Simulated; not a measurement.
# O2Bi2F2Ca2, a composed functional: a self-consistent calculation at fixed positions

Program: an electronic-structure code (development build), plane waves with its own PAW datasets. The cell is disordered. It was generated, and needn't be a real material.

## Input

Lengths are in Å, energies in eV and positions fractional. Keys for the starting density, mixing and convergence are left out.

```yaml
crystal:
  lattice:
    - [5.855762, 0.200277, -0.99897]
    - [-1.288756, 7.009269, 0.310654]
    - [-0.181344, -0.821551, 5.155835]
  atoms:
    - { symbol: O, position: [0.471894, 0.681229, 0.636233] }
    - { symbol: O, position: [0.552905, 0.520974, 0.284847] }
    - { symbol: Bi, position: [0.920633, 0.892197, 0.772185] }
    - { symbol: Bi, position: [0.886385, 0.434041, 0.011419] }
    - { symbol: F, position: [0.749071, 0.249379, 0.510404] }
    - { symbol: F, position: [0.891393, 0.533358, 0.526488] }
    - { symbol: Ca, position: [0.248686, 0.27118, 0.544266] }
    - { symbol: Ca, position: [0.492967, 0.908414, 0.156089] }
kpoints:
  mp_grid: { grid: [3, 3, 4], shift: [0.0, 0.0, 0.5] }
magnetization:
  spin_polarized: false
scf:
  occupations: { method: fermi_dirac, width: 0.0383 }
  lower_state_search: "off"
hamiltonian:
  pseudopotentials: { kind: paw }
  xc: { exchange: r2scan, correlation: pbesol }
basis:
  ecutwfc: 500
```

## Result

- Free energy: -31257.5122 eV per cell, -3907.1890 eV per atom (its zero depends on the PAW datasets)
- Energy extrapolated to zero smearing: -31257.4991 eV per cell
- Valence electrons: 76
- k-points at the start of the run: 18
- Spin: not polarised

Electrons near each atom are the smooth valence density's integral over a sphere (radii in Å: O 0.95, Bi 1.40, F 0.96, Ca 1.40). The spheres may overlap, only waves up to 11 Å⁻¹ are summed, and the values aren't ionic charges.

| Atom | Electrons |
|---|---|
| O 1 | 5.34 |
| O 2 | 5.30 |
| Bi 3 | 12.63 |
| Bi 4 | 12.47 |
| F 5 | 6.67 |
| F 6 | 6.65 |
| Ca 7 | 8.15 |
| Ca 8 | 8.17 |

Long-wave Fourier components of the smooth valence density, as its integral over the cell times exp(-iG·r), in electrons:

| h k l | d, Å | Re | Im |
|---|---|---|---|
| 0 1 0 | 6.980 | -10.6 | -0.04 |
| 1 0 0 | 5.723 | 6.22 | 17.2 |
| 0 0 1 | 5.061 | -7.68 | 6.72 |
| 1 -1 0 | 4.873 | -2.34 | -1.20 |
| 0 1 -1 | 4.404 | 9.05 | 0.85 |
| 1 0 -1 | 4.303 | 6.52 | -12.1 |
| 1 1 0 | 4.083 | -3.89 | -12.1 |
| 0 1 1 | 3.848 | 0.03 | 12.7 |
| 1 -1 -1 | 3.686 | -8.82 | -11.6 |
| 1 1 -1 | 3.640 | 7.01 | -8.04 |
| 0 2 0 | 3.490 | 5.55 | 15.4 |
| 1 0 1 | 3.428 | 2.89 | 16.7 |
| 1 -1 1 | 3.358 | -7.92 | 10.1 |
| 1 -2 0 | 3.249 | 11.2 | 0.30 |

This state isn't known to be the ground state.
